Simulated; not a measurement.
# O3PbTi, revPBE0: a self-consistent calculation at fixed positions

Program: an electronic-structure code (development build), plane waves with its own PAW datasets. The cell is strained, with displaced atoms. It was generated, and needn't be a real material.

## Input

Lengths are in Å, energies in eV and positions fractional. Keys for the starting density, mixing and convergence are left out.

```yaml
crystal:
  lattice:
    - [4.00905267, 0.08575297, -0.01242528]
    - [0.08575297, 4.0526002, 0.05679147]
    - [-0.01316019, 0.06015046, 4.28997241]
  atoms:
    - { symbol: O, position: [0.51427135, 0.99103443, 0.61822103] }
    - { symbol: O, position: [0.99460874, 0.50376024, 0.61677936] }
    - { symbol: O, position: [0.51531597, 0.50391679, 0.13571183] }
    - { symbol: Pb, position: [0.01506747, 0.99469796, 0.99905329] }
    - { symbol: Ti, position: [0.5130952, 0.47627289, 0.52686267], spin: 1.0 }
kpoints:
  mp_grid: { grid: [3, 3, 3], shift: [0, 0, 0] }
magnetization:
  spin_polarized: true
scf:
  occupations: { method: fermi_dirac }
hamiltonian:
  pseudopotentials: { kind: paw }
  xc: revpbe0
basis:
  ecutwfc: 420
```

## Result

The hybrid ran on the mesh above. Its free energy and density were then corrected to a 5×5×4 mesh, by adding the change that a revPBE run showed between the two meshes.

- Free energy: -16125.3432 eV per cell, -3225.0686 eV per atom (its zero depends on the PAW datasets)
- Valence electrons: 44
- k-points at the start of the run: 14
- Spin: collinear, with every site's spin moment under 0.01 μB

Electrons near each atom are the smooth valence density's integral over a sphere (radii in Å: O 0.95, Pb 1.40, Ti 1.40). The spheres may overlap, only waves up to 11 Å⁻¹ are summed, and the values aren't ionic charges.

| Atom | Electrons |
|---|---|
| O 1 | 5.69 |
| O 2 | 5.70 |
| O 3 | 5.77 |
| Pb 4 | 11.73 |
| Ti 5 | 11.92 |

Long-wave Fourier components of the smooth valence density, as the integral over the cell of the density times exp(-iG·r), in electrons:

| h k l | d, Å | Re | Im |
|---|---|---|---|
| 0 0 1 | 4.289 | -3.35 | 4.66 |
| 0 1 0 | 4.049 | -4.23 | -0.42 |
| 1 0 0 | 4.006 | -4.28 | 0.97 |
| 0 1 1 | 2.986 | 11.4 | 3.40 |
| 1 0 -1 | 2.938 | 11.3 | -3.60 |
| 1 0 1 | 2.917 | 10.9 | 0.82 |
| 1 1 0 | 2.910 | 9.59 | -0.42 |
| 0 1 -1 | 2.903 | 11.1 | -1.19 |
| 1 -1 0 | 2.789 | 9.07 | -2.37 |
| 1 1 1 | 2.425 | 7.69 | -8.20 |
| 1 1 -1 | 2.392 | 8.47 | 5.88 |
| 1 -1 -1 | 2.365 | 8.15 | 7.09 |
| 1 -1 1 | 2.312 | 7.53 | -6.54 |
| 0 0 2 | 2.144 | 9.84 | -11.6 |

This state isn't known to be the ground state. A hybrid can settle in a wrong state on a partly filled d or f shell, so these values are doubtful.
